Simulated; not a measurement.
# S4SiAlRb, a composed functional: a self-consistent calculation at fixed positions

Program: an electronic-structure code (development build), plane waves with its own PAW datasets. The cell is a crystal's, with a point defect. It was generated, and needn't be a real material.

## Input

Lengths are in Å, energies in eV and positions fractional. Keys for the starting density, mixing and convergence are left out.

```yaml
crystal:
  lattice:
    - [-0.038324, 5.65195, -0.008613]
    - [5.575801, -0.038324, 0.013282]
    - [2.756397, 2.814816, -5.194798]
  atoms:
    - { symbol: S, position: [0.370362, 0.456549, 0.72057] }
    - { symbol: S, position: [0.588979, 0.133814, 0.309991] }
    - { symbol: S, position: [0.928572, 0.923869, 0.662034] }
    - { symbol: S, position: [0.093399, 0.561703, 0.30896] }
    - { symbol: Si, position: [0.784822, 0.251049, 0.498672] }
    - { symbol: Al, position: [0.529419, 0.503067, 0.978685] }
    - { symbol: Rb, position: [0.02469, 0.025667, 0.023847] }
kpoints:
  mp_grid: { grid: [2, 2, 2], shift: [0, 0, 0] }
magnetization:
  spin_polarized: false
scf:
  occupations: { method: fermi_dirac, width: 0.1497 }
hamiltonian:
  pseudopotentials: { kind: paw }
  xc:
    exchange: pbe
    correlation: pbe
    exx: { coeff: 0.316, omega: 0.283 }
total_charge: 1
basis:
  ecutwfc: 420
```

## Result

The hybrid ran on the mesh above. Its free energy and density were then corrected to a 4×4×4 mesh, by adding the change that a PBE run showed between the two meshes.

- Free energy: -8061.4940 eV per cell, -1151.6420 eV per atom (its zero depends on the PAW datasets)
- Valence electrons: 39
- k-points at the start of the run: 8
- Spin: not polarised

Electrons near each atom are the smooth valence density's integral over a sphere (radii in Å: S 1.32, Si 1.40, Al 1.40, Rb 1.40). The spheres may overlap, only waves up to 11 Å⁻¹ are summed, and the values aren't ionic charges.

| Atom | Electrons |
|---|---|
| S 1 | 5.17 |
| S 2 | 5.31 |
| S 3 | 5.34 |
| S 4 | 5.50 |
| Si 5 | 3.85 |
| Al 6 | 1.80 |
| Rb 7 | 7.70 |

Long-wave Fourier components of the smooth valence density, as its integral over the cell times exp(-iG·r), in electrons:

| h k l | d, Å | Re | Im |
|---|---|---|---|
| 0 0 1 | 5.197 | -1.01 | -1.01 |
| 1 0 1 | 4.971 | 4.27 | -4.12 |
| 1 0 0 | 4.959 | 6.53 | 0.12 |
| 0 1 0 | 4.923 | 3.48 | -4.10 |
| 0 1 1 | 4.904 | 1.74 | 0.16 |
| 1 -1 0 | 3.996 | 4.63 | 1.84 |
| 1 1 1 | 3.942 | 4.35 | -0.60 |
| 1 -1 1 | 3.176 | 4.44 | 9.18 |
| 1 -1 -1 | 3.160 | 7.64 | -10.0 |
| 1 1 0 | 3.143 | 6.57 | 8.30 |
| 1 1 2 | 3.139 | 4.00 | -13.2 |
| 1 0 2 | 2.958 | 4.64 | -1.31 |
| 1 0 -1 | 2.950 | 1.81 | -1.15 |
| 0 1 -1 | 2.949 | 4.48 | 0.45 |

This state isn't known to be the ground state.
